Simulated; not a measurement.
# Zr4Ce8, r2SCAN: a self-consistent calculation at fixed positions

Program: an electronic-structure code (development build), plane waves with its own PAW datasets. The cell is a known structure type with other elements put in, at an estimated volume. It was generated, and needn't be a real material.

## Input

Lengths are in Å, energies in eV and positions fractional. Keys for the starting density, mixing and convergence are left out.

```yaml
crystal:
  lattice:
    - [6.410753, 0.0, 0.0]
    - [-3.205376, 5.551875, 0.0]
    - [0.0, 0.0, 10.470937]
  atoms:
    - { symbol: Zr, position: [0.3333, 0.6667, 0.058] }
    - { symbol: Zr, position: [0.6666, 0.3333, 0.558] }
    - { symbol: Zr, position: [0.3333, 0.6667, 0.442] }
    - { symbol: Zr, position: [0.6667, 0.3334, 0.942] }
    - { symbol: Ce, position: [0.833, 0.666, 0.25] }
    - { symbol: Ce, position: [0.167, 0.833, 0.75] }
    - { symbol: Ce, position: [0.334, 0.167, 0.25] }
    - { symbol: Ce, position: [0.167, 0.334, 0.75] }
    - { symbol: Ce, position: [0.833, 0.167, 0.25] }
    - { symbol: Ce, position: [0.666, 0.833, 0.75] }
    - { symbol: Ce, position: [0.0, 0.0, 0.0] }
    - { symbol: Ce, position: [0.0, 0.0, 0.5] }
kpoints:
  mp_grid: { grid: [3, 3, 2], shift: [0.0, 0.0, 0.0] }
magnetization:
  spin_polarized: false
scf:
  occupations: { method: fermi_dirac, width: 0.0303 }
  lower_state_search: standard
hamiltonian:
  pseudopotentials: { kind: paw }
  xc: r2scan
basis:
  ecutwfc: 500
```

## Result

- Free energy: -69492.0139 eV per cell, -5791.0012 eV per atom (its zero depends on the PAW datasets)
- Energy extrapolated to zero smearing: -69491.9276 eV per cell
- Valence electrons: 144
- k-points at the start of the run: 8
- Spin: not polarised

Electrons near each atom are the smooth valence density's integral over a sphere (radii in Å: Zr 1.40, Ce 1.40). The spheres may overlap, only waves up to 11 Å⁻¹ are summed, and the values aren't ionic charges.

| Atom | Electrons |
|---|---|
| Zr 1 | 9.65 |
| Zr 2 | 9.65 |
| Zr 3 | 9.65 |
| Zr 4 | 9.65 |
| Ce 5 | 9.49 |
| Ce 6 | 9.49 |
| Ce 7 | 9.49 |
| Ce 8 | 9.49 |
| Ce 9 | 9.49 |
| Ce 10 | 9.49 |
| Ce 11 | 9.49 |
| Ce 12 | 9.49 |

Long-wave Fourier components of the smooth valence density, as its integral over the cell times exp(-iG·r), in electrons:

| h k l | d, Å | Re | Im |
|---|---|---|---|
| 0 1 0 | 5.552 | 7.48 | 0.00 |
| 1 0 0 | 5.552 | 7.48 | 0.00 |
| 1 -1 0 | 5.552 | 7.48 | -0.01 |
| 0 0 2 | 5.236 | -6.62 | 0.00 |
| 0 1 1 | 4.905 | -3.20 | 0.00 |
| 0 1 -1 | 4.905 | 3.19 | 0.00 |
| 1 0 1 | 4.905 | 3.20 | 0.00 |
| 1 0 -1 | 4.905 | -3.19 | 0.00 |
| 1 -1 1 | 4.905 | -3.20 | 0.00 |
| 1 -1 -1 | 4.905 | 3.20 | 0.00 |
| 0 1 2 | 3.809 | -4.68 | 0.00 |
| 0 1 -2 | 3.809 | -4.68 | 0.00 |
| 1 0 2 | 3.809 | -4.68 | 0.00 |
| 1 0 -2 | 3.809 | -4.68 | 0.00 |

This state isn't known to be the ground state.
